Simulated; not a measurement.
# Ni2C2O6, r2SCAN +U: a self-consistent calculation at fixed positions

Program: an electronic-structure code (development build), plane waves with its own PAW datasets. The cell is a known structure type with other elements put in, then strained and with its atoms displaced. It was generated, and needn't be a real material.

## Input

Lengths are in Å, energies in eV and positions fractional. Keys for the starting density, mixing and convergence are left out.

```yaml
crystal:
  lattice:
    - [4.751922, -0.051671, -0.008671]
    - [-2.42071, 4.129344, 0.011045]
    - [0.020504, -2.727334, 5.197778]
  atoms:
    - { symbol: Ni, position: [0.995835, 0.993935, 0.996928], spin: 2.0 }
    - { symbol: Ni, position: [0.499915, 0.996624, 0.500884], spin: -2.0 }
    - { symbol: C, position: [0.250766, 0.50331, 0.748796], spin: 0.0 }
    - { symbol: C, position: [0.743691, 0.496681, 0.249635], spin: 0.0 }
    - { symbol: O, position: [0.519277, 0.500998, 0.749823], spin: 0.0 }
    - { symbol: O, position: [0.253773, 0.767798, 0.751267], spin: 0.0 }
    - { symbol: O, position: [0.976872, 0.228811, 0.749582], spin: 0.0 }
    - { symbol: O, position: [0.477755, 0.496539, 0.247358], spin: 0.0 }
    - { symbol: O, position: [0.741585, 0.222244, 0.246285], spin: 0.0 }
    - { symbol: O, position: [0.013579, 0.763494, 0.247225], spin: 0.0 }
kpoints:
  mp_grid: { grid: [5, 5, 4], shift: [0.5, 0.5, 0.5] }
magnetization:
  spin_polarized: true
scf:
  occupations: { method: fermi_dirac, width: 0.0472 }
hamiltonian:
  pseudopotentials: { kind: paw }
  xc: r2scan
  hubbard:
    projectors: all-electron-ortho-atomic
    sites: [{ species: Ni, l: d, u_eff: 5.42 }]
    double_counting: amf
basis:
  ecutwfc: 500
```

## Result

- Free energy: -15608.4328 eV per cell, -1560.8433 eV per atom (its zero depends on the PAW datasets)
- Energy extrapolated to zero smearing: -15608.4328 eV per cell
- Valence electrons: 80
- k-points at the start of the run: 50
- Spin: collinear
- Total spin moment of the cell: about 0.0 μB

Electrons near each atom are the smooth valence density's integral over a sphere (radii in Å: Ni 1.38, C 1.06, O 0.95). The spheres may overlap, only waves up to 11 Å⁻¹ are summed, and the values aren't ionic charges. The spin moments are the program's own, from other spheres that don't overlap.

| Atom | Electrons | Spin moment, μB |
|---|---|---|
| Ni 1 | 16.96 | 1.82 |
| Ni 2 | 16.95 | -1.82 |
| C 3 | 6.09 | 0.00 |
| C 4 | 6.06 | 0.00 |
| O 5 | 6.00 | 0.00 |
| O 6 | 6.04 | 0.00 |
| O 7 | 5.99 | 0.00 |
| O 8 | 6.02 | 0.00 |
| O 9 | 5.97 | 0.00 |
| O 10 | 6.02 | 0.00 |

Long-wave Fourier components of the smooth valence density, as the integral over the cell of the density times exp(-iG·r), in electrons:

| h k l | d, Å | Re | Im |
|---|---|---|---|
| 0 0 1 | 5.202 | 0.32 | 0.39 |
| 1 -1 0 | 4.016 | -0.07 | 0.33 |
| 0 1 -1 | 3.965 | 0.16 | -0.01 |
| 1 0 0 | 3.940 | -0.49 | 0.60 |
| 1 -1 1 | 3.658 | 16.3 | -0.52 |
| 0 1 0 | 3.636 | 16.7 | 0.83 |
| 1 0 -1 | 3.613 | 16.6 | 0.09 |
| 1 -1 -1 | 2.850 | 36.4 | -0.56 |
| 0 1 -2 | 2.823 | 36.1 | 0.27 |
| 1 0 1 | 2.816 | 35.9 | 0.74 |
| 0 0 2 | 2.601 | -2.79 | -0.12 |
| 1 -1 2 | 2.489 | -0.01 | 0.56 |
| 0 1 1 | 2.488 | -0.19 | 0.48 |
| 1 0 -2 | 2.479 | 0.16 | -0.42 |

This state isn't known to be the ground state.
